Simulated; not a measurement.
# Ge3PbO6, PBEsol: a self-consistent calculation at fixed positions

Program: an electronic-structure code (development build), plane waves with its own PAW datasets. The cell is a known structure type with other elements put in, then strained and with its atoms displaced. It was generated, and needn't be a real material.

## Input

Lengths are in Å, energies in eV and positions fractional. Keys for the starting density, mixing and convergence are left out.

```yaml
crystal:
  lattice:
    - [3.992544, 2.806546, -0.005878]
    - [3.995926, -2.811366, -0.003025]
    - [1.975008, 0.002394, -7.029585]
  atoms:
    - { symbol: Ge, position: [0.696166, 0.325296, 0.509394] }
    - { symbol: Ge, position: [0.348243, 0.183449, 0.284071] }
    - { symbol: Ge, position: [0.839549, 0.673986, 0.686028] }
    - { symbol: Pb, position: [0.017825, 0.011299, 0.999596] }
    - { symbol: O, position: [0.427427, 0.32463, 0.434692] }
    - { symbol: O, position: [0.676971, 0.611532, 0.568919] }
    - { symbol: O, position: [0.529311, 0.082848, 0.119489] }
    - { symbol: O, position: [0.949189, 0.478827, 0.868167] }
    - { symbol: O, position: [0.789505, 0.042381, 0.682153] }
    - { symbol: O, position: [0.987455, 0.234341, 0.30631] }
kpoints:
  mp_grid: { grid: [4, 4, 3], shift: [0.0, 0.5, 0.5] }
magnetization:
  spin_polarized: false
scf:
  occupations: { method: gaussian, width: 0.1159 }
  lower_state_search: "off"
hamiltonian:
  pseudopotentials: { kind: paw }
  xc: pbesol
basis:
  ecutwfc: 420
```

## Result

- Free energy: -27865.7289 eV per cell, -2786.5729 eV per atom (its zero depends on the PAW datasets)
- Energy extrapolated to zero smearing: -27865.7209 eV per cell
- Valence electrons: 92
- k-points at the start of the run: 24
- Spin: not polarised

Electrons near each atom are the smooth valence density's integral over a sphere (radii in Å: Ge 1.40, Pb 1.40, O 0.95). The spheres may overlap, only waves up to 11 Å⁻¹ are summed, and the values aren't ionic charges.

| Atom | Electrons |
|---|---|
| Ge 1 | 17.07 |
| Ge 2 | 16.94 |
| Ge 3 | 16.90 |
| Pb 4 | 11.92 |
| O 5 | 6.19 |
| O 6 | 6.45 |
| O 7 | 6.14 |
| O 8 | 5.89 |
| O 9 | 5.93 |
| O 10 | 5.86 |

Long-wave Fourier components of the smooth valence density, as its integral over the cell times exp(-iG·r), in electrons:

| h k l | d, Å | Re | Im |
|---|---|---|---|
| 0 0 1 | 7.027 | -14.8 | 0.35 |
| 0 1 0 | 4.539 | 2.92 | -22.4 |
| 1 0 0 | 4.533 | 5.29 | 20.4 |
| 0 1 1 | 4.125 | -7.37 | -4.32 |
| 1 0 1 | 4.123 | -9.64 | 0.20 |
| 1 1 0 | 3.844 | -7.69 | 0.65 |
| 1 1 1 | 3.840 | -0.90 | 0.78 |
| 0 1 -1 | 3.563 | 42.2 | 20.3 |
| 1 0 -1 | 3.557 | 38.5 | -29.6 |
| 0 0 2 | 3.514 | 1.91 | -5.01 |
| 1 1 -1 | 3.043 | -2.34 | -1.42 |
| 1 1 2 | 3.037 | 33.1 | -2.48 |
| 1 0 2 | 3.023 | 14.1 | 11.4 |
| 0 1 2 | 3.022 | 10.8 | -8.51 |

This state isn't known to be the ground state.
